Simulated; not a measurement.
# FeNi, PBE with spin-orbit coupling: a self-consistent calculation at fixed positions

Program: an electronic-structure code (development build), plane waves with its own PAW datasets. The cell is a known structure type with other elements put in, at an estimated volume, with no exact symmetry. It was generated, and needn't be a real material.

## Input

Lengths are in Å, energies in eV and positions fractional. Keys for the starting density, mixing and convergence are left out.

```yaml
crystal:
  lattice:
    - [2.41601445, 0.03296487, 0.05010691]
    - [-1.2261663, 2.10231773, 0.07629183]
    - [0.14451037, -0.02544903, 4.03116943]
  atoms:
    - { symbol: Fe, position: [0.355942416, 0.685981123, 0.250924486], spin: 3.9, spin_axis: [0.0, 0.0, 1.0] }
    - { symbol: Ni, position: [0.641316504, 0.31168224, 0.78145826], spin: 1.95, spin_axis: [0.86603, 0.0, -0.5] }
kpoints:
  mp_grid: { grid: [8, 8, 5], shift: [0.0, 0.0, 0.5] }
magnetization:
  noncollinear: true
  spin_orbit: true
scf:
  occupations: { method: methfessel_paxton, width: 0.0271 }
hamiltonian:
  pseudopotentials: { kind: paw_fr }
  xc: pbe
basis:
  ecutwfc: 420
```

## Result

The moments were held by a constraint that the input above leaves out: spin_locking {"lock_directions": true}.

- Free energy: -10320.2876 eV per cell, -5160.1438 eV per atom (its zero depends on the PAW datasets)
- Energy extrapolated to zero smearing: -10320.2876 eV per cell
- Valence electrons: 34
- k-points at the start of the run: 320
- Spin: spinor wavefunctions
- Total spin moment of the cell: about (0.0, 0.0, 1.9) μB

Electrons near each atom are the smooth valence density's integral over a sphere (radii in Å: Fe 1.40, Ni 1.38). The spheres may overlap, only waves up to 11 Å⁻¹ are summed, and the values aren't ionic charges. The spin moments are the program's own, under a smooth weight round each atom that overlaps its neighbours', so an atom can show some of a neighbour's spin and they needn't add up to the total.

| Atom | Electrons | Spin moment (x, y, z), μB |
|---|---|---|
| Fe 1 | 16.32 | 0.00, 0.00, 1.90 |
| Ni 2 | 18.26 | 0.00, 0.00, 0.04 |

Long-wave Fourier components of the smooth valence density, as its integral over the cell times exp(-iG·r), in electrons:

| h k l | d, Å | Re | Im |
|---|---|---|---|
| 0 0 1 | 4.024 | 2.93 | 1.84 |
| 0 1 0 | 2.119 | -7.57 | -2.02 |
| 1 0 0 | 2.100 | -12.3 | 1.55 |
| 1 -1 0 | 2.094 | -9.39 | -1.87 |
| 0 0 2 | 2.012 | -18.1 | 4.14 |
| 1 0 1 | 1.917 | -15.2 | 0.28 |
| 0 1 1 | 1.908 | 15.7 | -2.46 |
| 1 -1 1 | 1.879 | 14.4 | -2.62 |
| 0 1 -1 | 1.845 | -16.6 | -1.21 |
| 1 -1 -1 | 1.836 | -15.9 | -0.83 |
| 1 0 -1 | 1.811 | 12.0 | 2.75 |
| 1 0 2 | 1.506 | 5.94 | -2.86 |
| 0 1 2 | 1.490 | 7.69 | 0.04 |
| 1 -1 2 | 1.472 | 8.66 | -0.33 |
